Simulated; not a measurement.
# Cl11Ru4Br, PBE: a self-consistent calculation at fixed positions

Program: an electronic-structure code (development build), plane waves with its own PAW datasets. The cell is a crystal's, with a point defect. It was generated, and needn't be a real material.

## Input

Lengths are in Å, energies in eV and positions fractional. Keys for the starting density, mixing and convergence are left out.

```yaml
crystal:
  lattice:
    - [10.882201, 0.084705, -0.039228]
    - [0.045123, 5.72696, 0.04815]
    - [-0.022649, 0.052185, 6.099195]
  atoms:
    - { symbol: Cl, position: [0.591821, 0.23045, 0.610897] }
    - { symbol: Cl, position: [0.888121, 0.280159, 0.607205] }
    - { symbol: Cl, position: [0.083191, 0.767181, 0.395486] }
    - { symbol: Cl, position: [0.40858, 0.72819, 0.406555] }
    - { symbol: Ru, position: [0.248994, 0.996945, 0.270188] }
    - { symbol: Ru, position: [0.22583, 0.494034, 0.263433] }
    - { symbol: Ru, position: [0.742843, 0.942287, 0.695345] }
    - { symbol: Ru, position: [0.736856, 0.509548, 0.732082] }
    - { symbol: Cl, position: [0.422671, 0.23379, 0.081974] }
    - { symbol: Cl, position: [0.092296, 0.291793, 0.098137] }
    - { symbol: Cl, position: [0.911083, 0.73114, 0.915301] }
    - { symbol: Cl, position: [0.594974, 0.74443, 0.907205] }
    - { symbol: Cl, position: [0.237294, 0.232214, 0.534841] }
    - { symbol: Cl, position: [0.743077, 0.721776, 0.421962] }
    - { symbol: Br, position: [0.249161, 0.718233, 0.959627] }
    - { symbol: Cl, position: [0.755703, 0.280539, 0.078865] }
kpoints:
  mp_grid: { grid: [2, 3, 3], shift: [0.0, 0.5, 0.5] }
magnetization:
  spin_polarized: false
scf:
  occupations: { method: fermi_dirac }
  lower_state_search: "off"
hamiltonian:
  pseudopotentials: { kind: paw }
  xc: pbe
basis:
  ecutwfc: 420
```

## Result

- Free energy: -38176.9667 eV per cell, -2386.0604 eV per atom (its zero depends on the PAW datasets)
- Energy extrapolated to zero smearing: -38176.8123 eV per cell
- Valence electrons: 148
- k-points at the start of the run: 10
- Spin: not polarised

Electrons near each atom are the smooth valence density's integral over a sphere (radii in Å: Cl 1.28, Ru 1.40, Br 1.40). The spheres may overlap, only waves up to 11 Å⁻¹ are summed, and the values aren't ionic charges.

| Atom | Electrons |
|---|---|
| Cl 1 | 6.23 |
| Cl 2 | 6.27 |
| Cl 3 | 6.24 |
| Cl 4 | 6.17 |
| Ru 5 | 15.24 |
| Ru 6 | 15.56 |
| Ru 7 | 15.27 |
| Ru 8 | 15.42 |
| Cl 9 | 6.09 |
| Cl 10 | 6.34 |
| Cl 11 | 6.13 |
| Cl 12 | 6.25 |
| Cl 13 | 6.51 |
| Cl 14 | 6.48 |
| Br 15 | 6.29 |
| Cl 16 | 6.13 |

Long-wave Fourier components of the smooth valence density, as its integral over the cell times exp(-iG·r), in electrons:

| h k l | d, Å | Re | Im |
|---|---|---|---|
| 1 0 0 | 10.881 | 0.43 | 1.75 |
| 0 0 1 | 6.098 | -8.05 | -3.21 |
| 0 1 0 | 5.726 | -5.76 | 5.18 |
| 2 0 0 | 5.441 | -56.4 | -8.48 |
| 1 0 -1 | 5.337 | 58.2 | 1.89 |
| 1 0 1 | 5.303 | -57.6 | -7.39 |
| 1 1 0 | 5.100 | -8.94 | -2.76 |
| 1 -1 0 | 5.035 | 1.69 | -2.65 |
| 0 1 1 | 4.210 | -8.92 | -2.00 |
| 0 1 -1 | 4.139 | -1.47 | -0.80 |
| 2 0 -1 | 4.075 | 10.9 | -0.04 |
| 2 0 1 | 4.045 | 8.49 | 3.04 |
| 2 1 0 | 3.975 | 2.07 | -0.26 |
| 1 1 1 | 3.935 | 1.36 | -1.95 |

This state isn't known to be the ground state.
